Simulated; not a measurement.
# S2O4, PBEsol: a self-consistent calculation at fixed positions

Program: an electronic-structure code (development build), plane waves with its own PAW datasets. The cell is a known structure type with other elements put in, at an estimated volume, with no exact symmetry. It was generated, and needn't be a real material.

## Input

Lengths are in Å, energies in eV and positions fractional. Keys for the starting density, mixing and convergence are left out.

```yaml
crystal:
  lattice:
    - [-6.07457842, -0.10351652, 0.09229327]
    - [-0.0973286, -2.91908969, 3.10387827]
    - [0.00397134, 2.90825461, 3.09339554]
  atoms:
    - { symbol: S, position: [0.000278, 0.996987, 0.993051] }
    - { symbol: S, position: [0.487138, 0.498621, 0.521507] }
    - { symbol: O, position: [0.857758, 0.962338, 0.272887] }
    - { symbol: O, position: [0.160104, 0.273682, 0.975616] }
    - { symbol: O, position: [0.631313, 0.480377, 0.76549] }
    - { symbol: O, position: [0.351891, 0.770111, 0.46907] }
kpoints:
  mp_grid: { grid: [3, 4, 4], shift: [0.0, 0.0, 0.5] }
magnetization:
  spin_polarized: false
scf:
  occupations: { method: fermi_dirac }
  lower_state_search: "off"
hamiltonian:
  pseudopotentials: { kind: paw }
  xc: pbesol
basis:
  ecutwfc: 420
```

## Result

- Free energy: -4008.4966 eV per cell, -668.0828 eV per atom (its zero depends on the PAW datasets)
- Energy extrapolated to zero smearing: -4008.4965 eV per cell
- Valence electrons: 36
- k-points at the start of the run: 24
- Spin: not polarised

Electrons near each atom are the smooth valence density's integral over a sphere (radii in Å: S 1.32, O 0.95). The spheres may overlap, only waves up to 11 Å⁻¹ are summed, and the values aren't ionic charges.

| Atom | Electrons |
|---|---|
| S 1 | 7.00 |
| S 2 | 8.54 |
| O 3 | 5.78 |
| O 4 | 5.67 |
| O 5 | 6.02 |
| O 6 | 5.94 |

Long-wave Fourier components of the smooth valence density, as its integral over the cell times exp(-iG·r), in electrons:

| h k l | d, Å | Re | Im |
|---|---|---|---|
| 1 0 0 | 6.070 | -0.66 | -1.16 |
| 0 1 0 | 4.250 | -0.25 | 0.59 |
| 0 0 1 | 4.238 | -0.25 | 0.45 |
| 1 1 0 | 3.558 | 10.8 | -3.67 |
| 1 0 -1 | 3.482 | 10.3 | 5.29 |
| 1 0 1 | 3.468 | 10.4 | -5.54 |
| 1 -1 0 | 3.409 | 11.6 | 4.48 |
| 0 1 1 | 3.098 | 5.69 | -17.8 |
| 2 0 0 | 3.035 | 0.38 | 0.54 |
| 0 1 -1 | 2.912 | -0.65 | 0.29 |
| 1 1 1 | 2.793 | -0.57 | 0.86 |
| 1 -1 -1 | 2.726 | 0.52 | -0.91 |
| 1 1 -1 | 2.662 | -12.5 | -0.40 |
| 1 -1 1 | 2.591 | 11.8 | 0.49 |

This state isn't known to be the ground state.
